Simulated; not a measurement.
# NaOCN, PBE: a self-consistent calculation at fixed positions

Program: an electronic-structure code (development build), plane waves with its own PAW datasets. The cell is strained, with displaced atoms. It was generated, and needn't be a real material.

## Input

Lengths are in Å, energies in eV and positions fractional. Keys for the starting density, mixing and convergence are left out.

```yaml
crystal:
  lattice:
    - [1.123694, -3.355199, 0.047137]
    - [0.009986, 1.926513, -2.994718]
    - [4.189956, 3.393793, -0.040964]
  atoms:
    - { symbol: Na, position: [0.557797, 0.507659, 0.503009] }
    - { symbol: O, position: [0.955464, 0.132739, 0.759876] }
    - { symbol: C, position: [0.03731, 0.042656, 0.981209] }
    - { symbol: "N", position: [0.991775, 0.858999, 0.235092] }
kpoints:
  mp_grid: { grid: [6, 6, 4], shift: [0.5, 0.5, 0.5] }
magnetization:
  spin_polarized: false
scf:
  occupations: { method: fermi_dirac }
  lower_state_search: "off"
hamiltonian:
  pseudopotentials: { kind: paw }
  xc: pbe
basis:
  ecutwfc: 420
```

## Result

- Free energy: -2688.2737 eV per cell, -672.0684 eV per atom (its zero depends on the PAW datasets)
- Energy extrapolated to zero smearing: -2688.2737 eV per cell
- Valence electrons: 24
- k-points at the start of the run: 72
- Spin: not polarised

Electrons near each atom are the smooth valence density's integral over a sphere (radii in Å: Na 1.40, O 0.95, C 1.06, N 1.02). The spheres may overlap, only waves up to 11 Å⁻¹ are summed, and the values aren't ionic charges.

| Atom | Electrons |
|---|---|
| Na 1 | 8.51 |
| O 2 | 6.23 |
| C 3 | 5.75 |
| N 4 | 5.08 |

Long-wave Fourier components of the smooth valence density, as its integral over the cell times exp(-iG·r), in electrons:

| h k l | d, Å | Re | Im |
|---|---|---|---|
| 0 0 1 | 4.941 | -4.03 | 1.26 |
| 1 -1 -1 | 3.043 | 2.68 | 2.15 |
| 0 1 0 | 2.968 | 0.52 | -0.86 |
| 1 0 0 | 2.949 | 3.48 | 3.27 |
| 1 -1 0 | 2.838 | 12.3 | -0.51 |
| 0 1 1 | 2.816 | 14.5 | 0.14 |
| 1 0 -1 | 2.804 | 9.48 | -3.59 |
| 0 0 2 | 2.470 | 1.06 | -0.03 |
| 1 -1 -2 | 2.399 | 4.67 | -3.20 |
| 0 1 -1 | 2.339 | 2.89 | -1.49 |
| 1 0 1 | 2.326 | 6.54 | -1.34 |
| 0 1 2 | 2.129 | -7.27 | 1.22 |
| 1 0 -2 | 2.126 | -9.43 | 0.22 |
| 1 -1 1 | 2.121 | -8.38 | 2.02 |

This state isn't known to be the ground state.
